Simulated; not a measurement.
# Si2Fe4F8, a composed functional: a self-consistent calculation at fixed positions

Program: an electronic-structure code (development build), plane waves with its own PAW datasets. The cell is a known structure type with other elements put in, then strained and with its atoms displaced. It was generated, and needn't be a real material.

## Input

Lengths are in Å, energies in eV and positions fractional. Keys for the starting density, mixing and convergence are left out.

```yaml
crystal:
  lattice:
    - [-0.002227, 4.337112, 4.332854]
    - [4.324201, 0.007576, 4.323051]
    - [4.326726, 4.329833, 0.005052]
  atoms:
    - { symbol: Si, position: [0.136826, 0.113338, 0.121981] }
    - { symbol: Si, position: [0.879168, 0.901819, 0.879719] }
    - { symbol: Fe, position: [0.494854, 0.497067, 0.522702] }
    - { symbol: Fe, position: [0.007862, 0.516204, 0.49222] }
    - { symbol: Fe, position: [0.475425, 0.513853, 0.98709] }
    - { symbol: Fe, position: [0.481998, 0.025445, 0.487129] }
    - { symbol: F, position: [0.261592, 0.26756, 0.230101] }
    - { symbol: F, position: [0.242966, 0.748686, 0.748679] }
    - { symbol: F, position: [0.238762, 0.246921, 0.784598] }
    - { symbol: F, position: [0.768978, 0.233965, 0.735137] }
    - { symbol: F, position: [0.748191, 0.256385, 0.255748] }
    - { symbol: F, position: [0.745711, 0.727233, 0.77019] }
    - { symbol: F, position: [0.25988, 0.754616, 0.234295] }
    - { symbol: F, position: [0.751329, 0.75461, 0.240746] }
kpoints:
  mp_grid: { grid: [4, 4, 4], shift: [0.0, 0.0, 0.5] }
magnetization:
  spin_polarized: false
scf:
  occupations: { method: fermi_dirac }
  lower_state_search: "off"
hamiltonian:
  pseudopotentials: { kind: paw }
  xc: { exchange: rpbe, correlation: lda }
basis:
  ecutwfc: 420
```

## Result

- Free energy: -25899.7784 eV per cell, -1849.9842 eV per atom (its zero depends on the PAW datasets)
- Energy extrapolated to zero smearing: -25899.3886 eV per cell
- Valence electrons: 128
- k-points at the start of the run: 32
- Spin: not polarised

Electrons near each atom are the smooth valence density's integral over a sphere (radii in Å: Si 1.40, Fe 1.40, F 0.96). The spheres may overlap, only waves up to 11 Å⁻¹ are summed, and the values aren't ionic charges.

| Atom | Electrons |
|---|---|
| Si 1 | 4.59 |
| Si 2 | 4.67 |
| Fe 3 | 15.49 |
| Fe 4 | 15.42 |
| Fe 5 | 15.65 |
| Fe 6 | 15.40 |
| F 7 | 6.79 |
| F 8 | 6.81 |
| F 9 | 6.83 |
| F 10 | 6.84 |
| F 11 | 6.75 |
| F 12 | 6.73 |
| F 13 | 6.81 |
| F 14 | 6.79 |

Long-wave Fourier components of the smooth valence density, as its integral over the cell times exp(-iG·r), in electrons:

| h k l | d, Å | Re | Im |
|---|---|---|---|
| 1 0 0 | 5.004 | -24.0 | -4.94 |
| 1 1 1 | 5.001 | 23.4 | 2.67 |
| 0 0 1 | 4.993 | -21.3 | 1.11 |
| 0 1 0 | 4.989 | -25.0 | 0.03 |
| 1 0 1 | 4.330 | -0.03 | -2.19 |
| 0 1 1 | 4.327 | 0.16 | -0.50 |
| 1 1 0 | 4.325 | 0.69 | 3.44 |
| 2 1 1 | 3.065 | -1.55 | -6.68 |
| 1 0 -1 | 3.061 | 1.91 | -1.18 |
| 1 1 2 | 3.061 | -2.74 | -3.31 |
| 1 -1 0 | 3.060 | 2.45 | 0.05 |
| 1 2 1 | 3.057 | -2.06 | 1.38 |
| 0 1 -1 | 3.055 | 2.28 | 4.90 |
| 2 0 1 | 2.613 | -23.3 | 2.44 |

This state isn't known to be the ground state.
